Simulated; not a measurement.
# BiKO6Li6, PBEsol: a self-consistent calculation at fixed positions

Program: an electronic-structure code (development build), plane waves with its own PAW datasets. The cell is strained, with displaced atoms. It was generated, and needn't be a real material.

## Input

Lengths are in Å, energies in eV and positions fractional. Keys for the starting density, mixing and convergence are left out.

```yaml
crystal:
  lattice:
    - [4.310541, 2.326731, 2.343998]
    - [-4.41324, 2.454338, 2.394234]
    - [0.059161, -4.917446, 2.505389]
  atoms:
    - { symbol: Bi, position: [0.994572, 0.023878, 0.023365] }
    - { symbol: K, position: [0.450838, 0.459888, 0.455096] }
    - { symbol: O, position: [0.239346, 0.878915, 0.279883] }
    - { symbol: O, position: [0.261315, 0.292215, 0.903283] }
    - { symbol: O, position: [0.939171, 0.319346, 0.31601] }
    - { symbol: O, position: [0.744089, 0.063605, 0.719568] }
    - { symbol: O, position: [0.049123, 0.722165, 0.724872] }
    - { symbol: O, position: [0.719059, 0.671455, 0.09453] }
    - { symbol: Li, position: [0.678173, 0.371594, 0.018617] }
    - { symbol: Li, position: [0.009646, 0.670449, 0.384117] }
    - { symbol: Li, position: [0.344973, 0.999216, 0.635967] }
    - { symbol: Li, position: [0.352874, 0.650668, 0.00254] }
    - { symbol: Li, position: [0.000524, 0.364014, 0.64867] }
    - { symbol: Li, position: [0.656659, 0.04304, 0.326577] }
kpoints:
  mp_grid: { grid: [4, 4, 4], shift: [0.0, 0.0, 0.0] }
magnetization:
  spin_polarized: false
scf:
  occupations: { method: fermi_dirac }
  lower_state_search: "off"
hamiltonian:
  pseudopotentials: { kind: paw }
  xc: pbesol
basis:
  ecutwfc: 420
```

## Result

- Free energy: -18347.3746 eV per cell, -1310.5268 eV per atom (its zero depends on the PAW datasets)
- Energy extrapolated to zero smearing: -18347.3739 eV per cell
- Valence electrons: 78
- k-points at the start of the run: 36
- Spin: not polarised

Electrons near each atom are the smooth valence density's integral over a sphere (radii in Å: Bi 1.40, K 1.40, O 0.95, Li 1.40). The spheres may overlap, only waves up to 11 Å⁻¹ are summed, and the values aren't ionic charges.

| Atom | Electrons |
|---|---|
| Bi 1 | 13.03 |
| K 2 | 7.89 |
| O 3 | 5.65 |
| O 4 | 5.65 |
| O 5 | 5.68 |
| O 6 | 5.64 |
| O 7 | 5.63 |
| O 8 | 5.64 |
| Li 9 | 4.35 |
| Li 10 | 4.74 |
| Li 11 | 3.48 |
| Li 12 | 3.65 |
| Li 13 | 4.22 |
| Li 14 | 3.32 |

Long-wave Fourier components of the smooth valence density, as the integral over the cell of the density times exp(-iG·r), in electrons:

| h k l | d, Å | Re | Im |
|---|---|---|---|
| 0 0 1 | 5.241 | 7.52 | -3.44 |
| 0 1 0 | 5.216 | 5.16 | -1.79 |
| 1 0 0 | 5.096 | 13.7 | -1.33 |
| 1 -1 0 | 4.360 | 8.06 | 0.78 |
| 0 1 -1 | 4.306 | 5.68 | -2.07 |
| 1 0 -1 | 4.197 | 6.50 | 1.17 |
| 1 -1 1 | 3.373 | 13.6 | 0.49 |
| 1 -1 -1 | 3.332 | 17.1 | 1.39 |
| 0 1 1 | 3.290 | 9.22 | 2.85 |
| 1 0 1 | 3.278 | 7.61 | 2.92 |
| 1 1 -1 | 3.211 | 15.6 | 0.09 |
| 1 1 0 | 3.196 | 10.1 | 1.42 |
| 1 -2 0 | 2.671 | -15.1 | 4.04 |
| 0 1 -2 | 2.636 | -13.2 | 1.20 |

This state isn't known to be the ground state.
